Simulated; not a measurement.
# B2Ni2, PBE: a self-consistent calculation at fixed positions

Program: an electronic-structure code (development build), plane waves with its own PAW datasets. The cell is a known structure type with other elements put in, at an estimated volume. It was generated, and needn't be a real material.

## Input

Lengths are in Å, energies in eV and positions fractional. Keys for the starting density, mixing and convergence are left out.

```yaml
crystal:
  lattice:
    - [1.31196597, 2.27239142, 0.0]
    - [-1.31196597, 2.27239142, 0.0]
    - [0.0, 0.0, 4.34459462]
  atoms:
    - { symbol: B, position: [0.66667, 0.66666, 0.0] }
    - { symbol: B, position: [0.33334, 0.33333, 0.5] }
    - { symbol: Ni, position: [0.66667, 0.66666, 0.375], spin: 2, spin_axis: [-0.11597, -0.27972, -0.95305] }
    - { symbol: Ni, position: [0.33334, 0.33333, 0.875], spin: 2, spin_axis: [-0.22453, 0.68288, -0.69517] }
kpoints:
  mp_grid: { grid: [8, 8, 4], shift: [0.0, 0.0, 0.0] }
magnetization:
  noncollinear: true
  spin_orbit: false
scf:
  occupations: { method: fermi_dirac }
hamiltonian:
  pseudopotentials: { kind: paw }
  xc: pbe
basis:
  ecutwfc: 420
```

## Result

- Free energy: -11979.5712 eV per cell, -2994.8928 eV per atom (its zero depends on the PAW datasets)
- Energy extrapolated to zero smearing: -11979.5423 eV per cell
- Valence electrons: 42
- k-points at the start of the run: 30
- Spin: spinor wavefunctions, with every site's spin moment under 0.01 μB

Electrons near each atom are the smooth valence density's integral over a sphere (radii in Å: B 1.15, Ni 1.38). The spheres may overlap, only waves up to 11 Å⁻¹ are summed, and the values aren't ionic charges.

| Atom | Electrons |
|---|---|
| B 1 | 5.70 |
| B 2 | 5.70 |
| Ni 3 | 20.22 |
| Ni 4 | 20.22 |

Long-wave Fourier components of the smooth valence density, as the integral over the cell of the density times exp(-iG·r), in electrons:

| h k l | d, Å | Re | Im |
|---|---|---|---|
| 0 1 0 | 2.272 | -12.4 | 0.00 |
| 1 0 0 | 2.272 | -12.4 | 0.00 |
| 1 1 0 | 2.272 | -12.4 | 0.00 |
| 0 0 2 | 2.172 | 1.64 | 22.4 |
| 0 1 1 | 2.014 | 12.9 | -11.8 |
| 0 1 -1 | 2.014 | -12.9 | -11.8 |
| 1 0 1 | 2.014 | 12.9 | -11.8 |
| 1 0 -1 | 2.014 | -12.9 | -11.8 |
| 1 1 1 | 2.014 | -12.9 | 11.8 |
| 1 1 -1 | 2.014 | 12.9 | 11.8 |
| 0 1 2 | 1.570 | -0.16 | -8.23 |
| 0 1 -2 | 1.570 | -0.16 | 8.23 |
| 1 0 2 | 1.570 | -0.16 | -8.23 |
| 1 0 -2 | 1.570 | -0.16 | 8.23 |

This state isn't known to be the ground state.
